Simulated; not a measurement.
# Co3SSn2, PBE: a self-consistent calculation at fixed positions

Program: an electronic-structure code (development build), plane waves with its own PAW datasets. The cell is a crystal's, with a point defect. It was generated, and needn't be a real material.

## Input

Lengths are in Å, energies in eV and positions fractional. Keys for the starting density, mixing and convergence are left out.

```yaml
crystal:
  lattice:
    - [2.677735, 4.644217, 0.054475]
    - [-2.705899, 4.660477, 0.027382]
    - [0.031517, -3.06296, 4.355145]
  atoms:
    - { symbol: Co, position: [0.989063, 0.996164, 0.478037] }
    - { symbol: Co, position: [0.513909, 0.013259, 0.522175] }
    - { symbol: Co, position: [0.982552, 0.519822, 0.503732] }
    - { symbol: S, position: [0.730218, 0.710843, 0.142997] }
    - { symbol: Sn, position: [0.479915, 0.515817, 0.509353] }
    - { symbol: Sn, position: [0.979271, 0.019973, 0.991011] }
kpoints:
  mp_grid: { grid: [4, 4, 4], shift: [0.0, 0.0, 0.0] }
magnetization:
  spin_polarized: false
scf:
  occupations: { method: fermi_dirac, width: 0.0154 }
  lower_state_search: "off"
hamiltonian:
  pseudopotentials: { kind: paw }
  xc: pbe
basis:
  ecutwfc: 420
```

## Result

- Free energy: -28328.4124 eV per cell, -4721.4021 eV per atom (its zero depends on the PAW datasets)
- Energy extrapolated to zero smearing: -28328.4098 eV per cell
- Valence electrons: 85
- k-points at the start of the run: 36
- Spin: not polarised

Electrons near each atom are the smooth valence density's integral over a sphere (radii in Å: Co 1.39, S 1.32, Sn 1.40). The spheres may overlap, only waves up to 11 Å⁻¹ are summed, and the values aren't ionic charges.

| Atom | Electrons |
|---|---|
| Co 1 | 16.91 |
| Co 2 | 16.73 |
| Co 3 | 16.86 |
| S 4 | 5.57 |
| Sn 5 | 12.29 |
| Sn 6 | 12.30 |

Long-wave Fourier components of the smooth valence density, as its integral over the cell times exp(-iG·r), in electrons:

| h k l | d, Å | Re | Im |
|---|---|---|---|
| 1 0 0 | 4.406 | 14.1 | 7.93 |
| 0 1 0 | 4.402 | 13.7 | 4.58 |
| 0 0 1 | 4.382 | -41.1 | -1.52 |
| 1 1 -1 | 4.361 | 13.4 | -4.91 |
| 1 1 0 | 3.829 | 2.23 | 2.92 |
| 0 1 -1 | 3.808 | 2.01 | -1.29 |
| 1 0 -1 | 3.763 | 2.24 | 4.16 |
| 1 0 1 | 2.706 | 4.20 | -2.89 |
| 1 2 -1 | 2.694 | 4.75 | -1.25 |
| 1 -1 0 | 2.692 | 4.75 | 1.07 |
| 0 1 1 | 2.688 | 4.32 | -1.13 |
| 2 1 -1 | 2.680 | 4.61 | 4.29 |
| 1 1 -2 | 2.662 | 3.65 | -5.13 |
| 2 1 0 | 2.307 | 11.0 | -3.31 |

This state isn't known to be the ground state.
